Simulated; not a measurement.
# TbScSe2, a composed functional: a self-consistent calculation at fixed positions

Program: an electronic-structure code (development build), plane waves with its own PAW datasets. The cell is a known structure type with other elements put in, then strained and with its atoms displaced. It was generated, and needn't be a real material.

## Input

Lengths are in Å, energies in eV and positions fractional. Keys for the starting density, mixing and convergence are left out.

```yaml
crystal:
  lattice:
    - [2.000532, 3.476479, -0.005978]
    - [-1.982263, 3.465932, -0.01601]
    - [0.01158, -2.336493, 7.033866]
  atoms:
    - { symbol: Tb, position: [0.029436, 0.991679, 0.993753] }
    - { symbol: Sc, position: [0.529274, 0.502062, 0.506569] }
    - { symbol: Se, position: [0.220195, 0.241739, 0.722294] }
    - { symbol: Se, position: [0.754023, 0.762824, 0.277724] }
kpoints:
  mp_grid: { grid: [5, 5, 3], shift: [0.5, 0.5, 0.5] }
magnetization:
  spin_polarized: false
scf:
  occupations: { method: fermi_dirac, width: 0.0526 }
  lower_state_search: "off"
hamiltonian:
  pseudopotentials: { kind: paw }
  xc: { exchange: { b88: 0.84, rpw86: 0.16 }, correlation: lyp }
basis:
  ecutwfc: 420
```

## Result

- Free energy: -23084.7295 eV per cell, -5771.1824 eV per atom (its zero depends on the PAW datasets)
- Energy extrapolated to zero smearing: -23084.6739 eV per cell
- Valence electrons: 62
- k-points at the start of the run: 38
- Spin: not polarised

Electrons near each atom are the smooth valence density's integral over a sphere (radii in Å: Tb 1.40, Sc 1.40, Se 1.40). The spheres may overlap, only waves up to 11 Å⁻¹ are summed, and the values aren't ionic charges.

| Atom | Electrons |
|---|---|
| Tb 1 | 16.90 |
| Sc 2 | 9.52 |
| Se 3 | 15.21 |
| Se 4 | 15.16 |

Long-wave Fourier components of the smooth valence density, as its integral over the cell times exp(-iG·r), in electrons:

| h k l | d, Å | Re | Im |
|---|---|---|---|
| 0 0 1 | 7.026 | 2.16 | 1.06 |
| 0 0 2 | 3.513 | -2.56 | 0.45 |
| 1 1 -1 | 3.429 | 5.73 | -1.11 |
| 1 0 0 | 3.417 | 8.20 | -0.86 |
| 0 1 0 | 3.397 | 7.32 | 0.74 |
| 1 1 0 | 3.291 | -3.75 | -4.55 |
| 1 0 -1 | 3.288 | -4.16 | -5.66 |
| 0 1 -1 | 3.283 | -3.78 | 0.69 |
| 1 1 -2 | 2.907 | 38.4 | -1.71 |
| 1 0 1 | 2.895 | 37.8 | -1.38 |
| 0 1 1 | 2.875 | 38.0 | 0.41 |
| 0 1 -2 | 2.678 | 10.6 | -0.76 |
| 1 0 -2 | 2.674 | 9.43 | -1.80 |
| 1 1 1 | 2.671 | 11.9 | 0.83 |

This state isn't known to be the ground state.
